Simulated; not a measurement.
# Pd8Y, r2SCAN: a self-consistent calculation at fixed positions

Program: an electronic-structure code (development build), plane waves with its own PAW datasets. The system is an isolated atom, molecule or cluster in a periodic box.

## Input

Lengths are in Å, energies in eV and positions fractional. Keys for the starting density, mixing and convergence are left out.

```yaml
crystal:
  lattice:
    - [15.914567, 0.0, 0.0]
    - [0.0, 16.292445, 0.0]
    - [0.0, 0.0, 17.174214]
  atoms:
    - { symbol: Pd, position: [0.362618232, 0.502284699, 0.638752725] }
    - { symbol: Pd, position: [0.462283733, 0.645792129, 0.617234697] }
    - { symbol: Pd, position: [0.483046947, 0.590352381, 0.33602191] }
    - { symbol: Pd, position: [0.606455632, 0.55674617, 0.644403233] }
    - { symbol: Pd, position: [0.38950665, 0.444574735, 0.358282662] }
    - { symbol: Pd, position: [0.514490012, 0.411695927, 0.66397809] }
    - { symbol: Pd, position: [0.543597376, 0.354207871, 0.383674847] }
    - { symbol: Pd, position: [0.637381768, 0.504938633, 0.365123397] }
    - { symbol: "Y", position: [0.503676419, 0.501339928, 0.504349398] }
kpoints:
  mp_grid: { grid: [1, 1, 1], shift: [0.0, 0.0, 0.0] }
magnetization:
  spin_polarized: false
scf:
  occupations: { method: fermi_dirac }
  lower_state_search: "off"
hamiltonian:
  pseudopotentials: { kind: paw }
  xc: r2scan
basis:
  ecutwfc: 500
```

## Result

- Free energy: -59728.8479 eV per cell, -6636.5387 eV per atom (its zero depends on the PAW datasets)
- Energy extrapolated to zero smearing: -59728.7019 eV per cell
- Valence electrons: 155
- k-points at the start of the run: 1
- Spin: not polarised

Electrons near each atom are the smooth valence density's integral over a sphere (radii in Å: Pd 1.40, Y 1.40). The spheres may overlap, only waves up to 11 Å⁻¹ are summed, and the values aren't ionic charges.

| Atom | Electrons |
|---|---|
| Pd 1 | 17.01 |
| Pd 2 | 17.03 |
| Pd 3 | 17.00 |
| Pd 4 | 17.05 |
| Pd 5 | 17.00 |
| Pd 6 | 17.02 |
| Pd 7 | 17.00 |
| Pd 8 | 17.00 |
| Y 9 | 8.56 |

Long-wave Fourier components of the smooth valence density, as its integral over the cell times exp(-iG·r), in electrons:

| h k l | d, Å | Re | Im |
|---|---|---|---|
| 0 0 1 | 17.174 | -100 | 0.81 |
| 0 1 0 | 16.292 | -131 | 1.22 |
| 1 0 0 | 15.915 | -131 | 0.25 |
| 0 1 1 | 11.820 | 72.6 | -1.48 |
| 0 1 -1 | 11.820 | 96.4 | 0.17 |
| 1 0 1 | 11.673 | 90.8 | -1.47 |
| 1 0 -1 | 11.673 | 79.1 | 0.55 |
| 1 1 0 | 11.384 | 109 | -1.14 |
| 1 -1 0 | 11.384 | 107 | 1.07 |
| 1 1 1 | 9.489 | -67.1 | 1.86 |
| 1 1 -1 | 9.489 | -75.5 | -0.06 |
| 1 -1 1 | 9.489 | -83.0 | 0.67 |
| 1 -1 -1 | 9.489 | -54.7 | -1.30 |
| 0 0 2 | 8.587 | -15.4 | -0.28 |

This state isn't known to be the ground state.
